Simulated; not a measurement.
# Y4Br8Cu4, PBE +U: a self-consistent calculation at fixed positions

Program: an electronic-structure code (development build), plane waves with its own PAW datasets. The cell is a known structure type with other elements put in, at an estimated volume. It was generated, and needn't be a real material.

## Input

Lengths are in Å, energies in eV and positions fractional. Keys for the starting density, mixing and convergence are left out.

```yaml
crystal:
  lattice:
    - [2.16421037, 3.74851674, 0.0]
    - [-4.32842074, 7.49703348, 0.0]
    - [0.0, 0.0, 13.94777097]
  atoms:
    - { symbol: "Y", position: [0.0, 0.0, 0.0] }
    - { symbol: "Y", position: [0.0, 0.5, 0.0] }
    - { symbol: "Y", position: [0.0, 0.0, 0.5] }
    - { symbol: "Y", position: [0.0, 0.5, 0.5] }
    - { symbol: Br, position: [0.3333, 0.1667, 0.0905] }
    - { symbol: Br, position: [0.3333, 0.6667, 0.0905] }
    - { symbol: Br, position: [0.6666, 0.33335, 0.5905] }
    - { symbol: Br, position: [0.6666, 0.83335, 0.5905] }
    - { symbol: Br, position: [0.3333, 0.1667, 0.4095] }
    - { symbol: Br, position: [0.3333, 0.6667, 0.4095] }
    - { symbol: Br, position: [0.6667, 0.33335, 0.9095] }
    - { symbol: Br, position: [0.6667, 0.83335, 0.9095] }
    - { symbol: Cu, position: [0.3333, 0.1667, 0.25] }
    - { symbol: Cu, position: [0.3333, 0.6667, 0.25] }
    - { symbol: Cu, position: [0.6666, 0.33335, 0.75] }
    - { symbol: Cu, position: [0.6666, 0.83335, 0.75] }
kpoints:
  mp_grid: { grid: [5, 3, 2], shift: [0.0, 0.0, 0.0] }
magnetization:
  spin_polarized: false
scf:
  occupations: { method: fermi_dirac }
hamiltonian:
  pseudopotentials: { kind: paw }
  xc: pbe
  hubbard: { projectors: atomic, sites: [{ species: Cu, l: d, u_eff: 3.17 }] }
basis:
  ecutwfc: 420
```

## Result

- Free energy: -64164.1358 eV per cell, -4010.2585 eV per atom (its zero depends on the PAW datasets)
- Energy extrapolated to zero smearing: -64163.9293 eV per cell
- Valence electrons: 176
- k-points at the start of the run: 16
- Spin: not polarised

Electrons near each atom are the smooth valence density's integral over a sphere (radii in Å: Y 1.40, Br 1.40, Cu 1.40). The spheres may overlap, only waves up to 11 Å⁻¹ are summed, and the values aren't ionic charges.

| Atom | Electrons |
|---|---|
| Y 1 | 9.03 |
| Y 2 | 9.03 |
| Y 3 | 9.03 |
| Y 4 | 9.03 |
| Br 5 | 6.34 |
| Br 6 | 6.34 |
| Br 7 | 6.34 |
| Br 8 | 6.34 |
| Br 9 | 6.34 |
| Br 10 | 6.34 |
| Br 11 | 6.34 |
| Br 12 | 6.34 |
| Cu 13 | 18.56 |
| Cu 14 | 18.56 |
| Cu 15 | 18.56 |
| Cu 16 | 18.56 |

Eigenvalues of the Hubbard occupation matrices (for one spin):

- Cu 13 3d: 0.97 0.99 0.99 1.00 1.00
- Cu 14 3d: 0.97 0.99 0.99 1.00 1.00
- Cu 15 3d: 0.97 0.99 0.99 1.00 1.00
- Cu 16 3d: 0.97 0.99 0.99 1.00 1.00

Long-wave Fourier components of the smooth valence density, as its integral over the cell times exp(-iG·r), in electrons:

| h k l | d, Å | Re | Im |
|---|---|---|---|
| 0 0 2 | 6.974 | -15.2 | 0.00 |
| 0 2 0 | 3.748 | -21.1 | 0.01 |
| 1 0 0 | 3.748 | -21.1 | -0.01 |
| 1 2 0 | 3.748 | -21.1 | 0.00 |
| 0 2 1 | 3.620 | -68.2 | 0.02 |
| 0 2 -1 | 3.620 | 68.2 | -0.02 |
| 1 0 1 | 3.620 | -68.2 | -0.02 |
| 1 0 -1 | 3.620 | 68.3 | 0.02 |
| 1 2 1 | 3.620 | 68.3 | 0.00 |
| 1 2 -1 | 3.620 | -68.3 | 0.00 |
| 0 0 4 | 3.487 | 68.6 | 0.00 |
| 0 2 2 | 3.302 | 47.9 | -0.01 |
| 0 2 -2 | 3.302 | 47.9 | -0.01 |
| 1 0 2 | 3.302 | 47.9 | 0.01 |

This state isn't known to be the ground state.
